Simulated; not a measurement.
# Sc2P2O8, a composed functional: a self-consistent calculation at fixed positions

Program: an electronic-structure code (development build), plane waves with its own PAW datasets. The cell is strained, with displaced atoms. It was generated, and needn't be a real material.

## Input

Lengths are in Å, energies in eV and positions fractional. Keys for the starting density, mixing and convergence are left out.

```yaml
crystal:
  lattice:
    - [-3.245774, 3.280675, 2.937177]
    - [3.208428, -3.253977, 2.864495]
    - [3.245885, 3.254088, -2.906878]
  atoms:
    - { symbol: Sc, position: [0.873404, 0.150103, 0.801135] }
    - { symbol: Sc, position: [0.149527, 0.872879, 0.282647] }
    - { symbol: P, position: [0.637197, 0.382809, 0.247503] }
    - { symbol: P, position: [0.376437, 0.603845, 0.743659] }
    - { symbol: O, position: [0.240832, 0.179609, 0.047878] }
    - { symbol: O, position: [0.248763, 0.658261, 0.972233] }
    - { symbol: O, position: [0.640997, 0.224129, 0.423038] }
    - { symbol: O, position: [0.212262, 0.27156, 0.566697] }
    - { symbol: O, position: [0.728853, 0.763853, 0.905114] }
    - { symbol: O, position: [0.802734, 0.701182, 0.4349] }
    - { symbol: O, position: [0.350287, 0.800464, 0.541544] }
    - { symbol: O, position: [0.801414, 0.372494, 0.064957] }
kpoints:
  mp_grid: { grid: [4, 4, 4], shift: [0.0, 0.0, 0.0] }
magnetization:
  spin_polarized: false
scf:
  occupations: { method: cold, width: 0.0746 }
  lower_state_search: "off"
hamiltonian:
  pseudopotentials: { kind: paw }
  xc: { exchange: { rpbe: 0.85, pbe: 0.15 }, correlation: lda }
basis:
  ecutwfc: 420
```

## Result

- Free energy: -10495.0648 eV per cell, -874.5887 eV per atom (its zero depends on the PAW datasets)
- Energy extrapolated to zero smearing: -10495.0648 eV per cell
- Valence electrons: 80
- k-points at the start of the run: 36
- Spin: not polarised

Electrons near each atom are the smooth valence density's integral over a sphere (radii in Å: Sc 1.40, P 1.39, O 0.95). The spheres may overlap, only waves up to 11 Å⁻¹ are summed, and the values aren't ionic charges.

| Atom | Electrons |
|---|---|
| Sc 1 | 10.13 |
| Sc 2 | 10.40 |
| P 3 | 10.44 |
| P 4 | 9.10 |
| O 5 | 5.84 |
| O 6 | 5.92 |
| O 7 | 6.07 |
| O 8 | 6.08 |
| O 9 | 5.95 |
| O 10 | 6.14 |
| O 11 | 5.91 |
| O 12 | 6.10 |

Long-wave Fourier components of the smooth valence density, as the integral over the cell of the density times exp(-iG·r), in electrons:

| h k l | d, Å | Re | Im |
|---|---|---|---|
| 0 0 1 | 4.592 | 0.85 | -1.15 |
| 1 -1 0 | 4.592 | -1.94 | -2.65 |
| 1 0 0 | 4.358 | 4.41 | -1.22 |
| 1 0 -1 | 4.343 | 7.68 | 2.41 |
| 0 1 -1 | 4.319 | -5.48 | -2.43 |
| 0 1 0 | 4.287 | 2.44 | -0.14 |
| 1 -1 1 | 3.267 | -21.4 | 8.65 |
| 1 -1 -1 | 3.227 | 22.2 | 1.23 |
| 1 1 -1 | 2.901 | 1.96 | -0.27 |
| 2 -1 0 | 2.619 | 4.88 | -0.33 |
| 1 0 1 | 2.607 | 1.90 | 1.60 |
| 2 -1 -1 | 2.606 | -3.78 | 1.86 |
| 0 1 -2 | 2.602 | 1.96 | -2.95 |
| 1 0 -2 | 2.597 | 6.88 | -4.72 |

This state isn't known to be the ground state.
